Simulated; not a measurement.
# Ga2Te4Zn, PBE: a self-consistent calculation at fixed positions

Program: an electronic-structure code (development build), plane waves with its own PAW datasets. The cell is a known structure type with other elements put in, at an estimated volume. It was generated, and needn't be a real material.

## Input

Lengths are in Å, energies in eV and positions fractional. Keys for the starting density, mixing and convergence are left out.

```yaml
crystal:
  lattice:
    - [0.0, 5.481419, 0.0]
    - [5.481419, 0.0, 0.0]
    - [2.74071, 2.74071, -5.302235]
  atoms:
    - { symbol: Ga, position: [0.75, 0.25, 0.5] }
    - { symbol: Te, position: [0.3738, 0.4384, 0.7104] }
    - { symbol: Te, position: [0.5616, 0.0842, 0.2896] }
    - { symbol: Te, position: [0.9158, 0.8512, 0.7104] }
    - { symbol: Te, position: [0.1488, 0.6262, 0.2896] }
    - { symbol: Ga, position: [0.5, 0.5, 0.0] }
    - { symbol: Zn, position: [0.0, 0.0, 0.0] }
kpoints:
  mp_grid: { grid: [4, 4, 4], shift: [0.0, 0.0, 0.5] }
magnetization:
  spin_polarized: false
scf:
  occupations: { method: fermi_dirac }
  lower_state_search: "off"
hamiltonian:
  pseudopotentials: { kind: paw }
  xc: pbe
basis:
  ecutwfc: 420
```

## Result

- Free energy: -38804.1622 eV per cell, -5543.4517 eV per atom (its zero depends on the PAW datasets)
- Energy extrapolated to zero smearing: -38804.1593 eV per cell
- Valence electrons: 102
- k-points at the start of the run: 12
- Spin: not polarised

Electrons near each atom are the smooth valence density's integral over a sphere (radii in Å: Ga 1.40, Te 1.40, Zn 1.40). The spheres may overlap, only waves up to 11 Å⁻¹ are summed, and the values aren't ionic charges.

| Atom | Electrons |
|---|---|
| Ga 1 | 12.58 |
| Te 2 | 14.40 |
| Te 3 | 14.40 |
| Te 4 | 14.40 |
| Te 5 | 14.40 |
| Ga 6 | 12.73 |
| Zn 7 | 11.55 |

Long-wave Fourier components of the smooth valence density, as its integral over the cell times exp(-iG·r), in electrons:

| h k l | d, Å | Re | Im |
|---|---|---|---|
| 0 0 1 | 5.302 | -2.45 | 0.00 |
| 0 1 0 | 4.869 | -2.96 | -2.94 |
| 1 0 0 | 4.869 | -2.96 | 2.94 |
| 0 1 1 | 4.869 | -2.96 | 2.94 |
| 1 0 1 | 4.869 | -2.96 | -2.94 |
| 1 -1 0 | 3.876 | 7.87 | 0.00 |
| 1 1 1 | 3.876 | 7.87 | 0.00 |
| 1 1 0 | 3.129 | 27.6 | 36.2 |
| 1 1 2 | 3.129 | 27.6 | -36.2 |
| 1 -1 1 | 3.129 | 27.6 | 36.2 |
| 1 -1 -1 | 3.129 | 27.6 | -36.2 |
| 0 1 2 | 2.971 | 1.72 | -12.0 |
| 0 1 -1 | 2.971 | 1.72 | 12.0 |
| 1 0 2 | 2.971 | 1.72 | 12.0 |

This state isn't known to be the ground state.
